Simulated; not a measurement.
# IrF3N, r2SCAN +U with spin-orbit coupling: a self-consistent calculation at fixed positions

Program: an electronic-structure code (development build), plane waves with its own PAW datasets. The cell is a known structure type with other elements put in, at an estimated volume. It was generated, and needn't be a real material.

## Input

Lengths are in Å, energies in eV and positions fractional. Keys for the starting density, mixing and convergence are left out.

```yaml
crystal:
  lattice:
    - [3.70368, 0.0, 0.0]
    - [0.0, 3.70368, 0.0]
    - [0.0, 0.0, 3.70368]
  atoms:
    - { symbol: Ir, position: [0.0, 0.0, 0.0], spin: 1, spin_axis: [0.0, 0.0, 1.0] }
    - { symbol: F, position: [0.0, 0.5, 0.5] }
    - { symbol: F, position: [0.5, 0.0, 0.5] }
    - { symbol: F, position: [0.5, 0.5, 0.0] }
    - { symbol: "N", position: [0.5, 0.5, 0.5] }
kpoints:
  mp_grid: { grid: [5, 5, 5], shift: [0.5, 0.5, 0.5] }
magnetization:
  noncollinear: true
  spin_orbit: true
scf:
  occupations: { method: fermi_dirac }
hamiltonian:
  pseudopotentials: { kind: paw_fr }
  xc: r2scan
  hubbard:
    projectors: all-electron-ortho-atomic
    sites: [{ species: Ir, l: d, u_eff: 3.7 }]
basis:
  ecutwfc: 500
```

## Result

- Free energy: -14722.3655 eV per cell, -2944.4731 eV per atom (its zero depends on the PAW datasets)
- Energy extrapolated to zero smearing: -14722.3510 eV per cell
- Valence electrons: 43
- k-points at the start of the run: 18
- Spin: spinor wavefunctions
- Total spin moment of the cell: about (0.0, 0.0, 1.2) μB

Electrons near each atom are the smooth valence density's integral over a sphere (radii in Å: Ir 1.40, F 0.96, N 1.02). The spheres may overlap, only waves up to 11 Å⁻¹ are summed, and the values aren't ionic charges. The spin moments are the program's own, under a smooth weight round each atom that overlaps its neighbours', so an atom can show some of a neighbour's spin and they needn't add up to the total.

| Atom | Electrons | Spin moment (x, y, z), μB |
|---|---|---|
| Ir 1 | 15.02 | 0.00, 0.00, 2.10 |
| F 2 | 6.69 | 0.00, 0.00, -0.14 |
| F 3 | 6.69 | 0.00, 0.00, -0.14 |
| F 4 | 6.69 | 0.00, 0.00, -0.15 |
| N 5 | 4.35 | 0.00, 0.00, -1.42 |

Eigenvalues of the Hubbard occupation matrices (spin and orbital together):

- Ir 1 5d: 0.06 0.07 0.08 1.00 1.00 1.00 1.00 1.00 1.00 1.00

Long-wave Fourier components of the smooth valence density, as its integral over the cell times exp(-iG·r), in electrons:

| h k l | d, Å | Re | Im |
|---|---|---|---|
| 0 0 1 | 3.704 | 2.01 | 0.00 |
| 0 1 0 | 3.704 | 2.01 | 0.00 |
| 1 0 0 | 3.704 | 2.01 | 0.00 |
| 0 1 1 | 2.619 | 6.28 | 0.00 |
| 0 1 -1 | 2.619 | 6.28 | 0.00 |
| 1 0 1 | 2.619 | 6.28 | 0.00 |
| 1 0 -1 | 2.619 | 6.28 | 0.00 |
| 1 1 0 | 2.619 | 6.28 | 0.00 |
| 1 -1 0 | 2.619 | 6.28 | 0.00 |
| 1 1 1 | 2.138 | 17.1 | 0.00 |
| 1 1 -1 | 2.138 | 17.1 | 0.00 |
| 1 -1 1 | 2.138 | 17.1 | 0.00 |
| 1 -1 -1 | 2.138 | 17.1 | 0.00 |
| 0 0 2 | 1.852 | 17.8 | 0.00 |

This state isn't known to be the ground state.
